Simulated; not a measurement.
# Cs2YCl6Na, a composed functional: a self-consistent calculation at fixed positions

Program: an electronic-structure code (development build), plane waves with its own PAW datasets. The cell is a slab in vacuum. It was generated, and needn't be a real material.

## Input

Lengths are in Å, energies in eV and positions fractional. Keys for the starting density, mixing and convergence are left out.

```yaml
crystal:
  lattice:
    - [7.618806, 0.0, 0.0]
    - [-3.769158, -6.973758, 0.0]
    - [0.0, 0.0, 13.393379]
  atoms:
    - { symbol: Cs, position: [0.260882, 0.68657, 0.062942] }
    - { symbol: Cs, position: [0.949449, 0.033222, 0.283953] }
    - { symbol: "Y", position: [0.272897, 0.727371, 0.394066] }
    - { symbol: Cl, position: [0.308296, 0.212125, 0.057726] }
    - { symbol: Cl, position: [0.8027, 0.220535, 0.056282] }
    - { symbol: Cl, position: [0.968532, 0.575055, 0.272824] }
    - { symbol: Cl, position: [0.434949, 0.54387, 0.286967] }
    - { symbol: Cl, position: [0.466448, 0.032551, 0.285723] }
    - { symbol: Cl, position: [0.791652, 0.703789, 0.060582] }
    - { symbol: Na, position: [0.619358, 0.379393, 0.173369] }
kpoints:
  mp_grid: { grid: [3, 3, 1], shift: [0.5, 0.0, 0.0] }
magnetization:
  spin_polarized: false
scf:
  occupations: { method: fermi_dirac, width: 0.0625 }
  lower_state_search: "off"
hamiltonian:
  pseudopotentials: { kind: paw }
  xc: { exchange: { pbe: 0.73, rpbe: 0.27 }, correlation: vwn5 }
basis:
  ecutwfc: 420
```

## Result

- Free energy: -23477.4710 eV per cell, -2347.7471 eV per atom (its zero depends on the PAW datasets)
- Energy extrapolated to zero smearing: -23477.3969 eV per cell
- Valence electrons: 80
- k-points at the start of the run: 5
- Spin: not polarised

Electrons near each atom are the smooth valence density's integral over a sphere (radii in Å: Cs 1.40, Y 1.40, Cl 1.28, Na 1.40). The spheres may overlap, only waves up to 11 Å⁻¹ are summed, and the values aren't ionic charges.

| Atom | Electrons |
|---|---|
| Cs 1 | 6.68 |
| Cs 2 | 6.67 |
| Y 3 | 8.72 |
| Cl 4 | 6.14 |
| Cl 5 | 6.13 |
| Cl 6 | 6.23 |
| Cl 7 | 6.20 |
| Cl 8 | 6.22 |
| Cl 9 | 6.16 |
| Na 10 | 8.31 |

Long-wave Fourier components of the smooth valence density, as its integral over the cell times exp(-iG·r), in electrons:

| h k l | d, Å | Re | Im |
|---|---|---|---|
| 0 0 1 | 13.393 | 17.7 | -52.8 |
| 0 1 0 | 6.974 | -7.76 | 5.01 |
| 1 0 0 | 6.702 | -5.47 | -4.11 |
| 0 0 2 | 6.697 | -7.07 | -5.52 |
| 1 -1 0 | 6.670 | -8.62 | -5.43 |
| 0 1 1 | 6.186 | -1.29 | -3.98 |
| 0 1 -1 | 6.186 | -6.34 | -15.3 |
| 1 0 1 | 5.994 | -1.50 | 13.8 |
| 1 0 -1 | 5.994 | 0.77 | 4.07 |
| 1 -1 1 | 5.971 | 0.54 | -1.77 |
| 1 -1 -1 | 5.971 | 10.5 | -11.7 |
| 0 1 2 | 4.830 | -10.2 | 7.74 |
| 0 1 -2 | 4.830 | 13.3 | -3.19 |
| 1 0 2 | 4.737 | 14.5 | -2.06 |

This state isn't known to be the ground state.
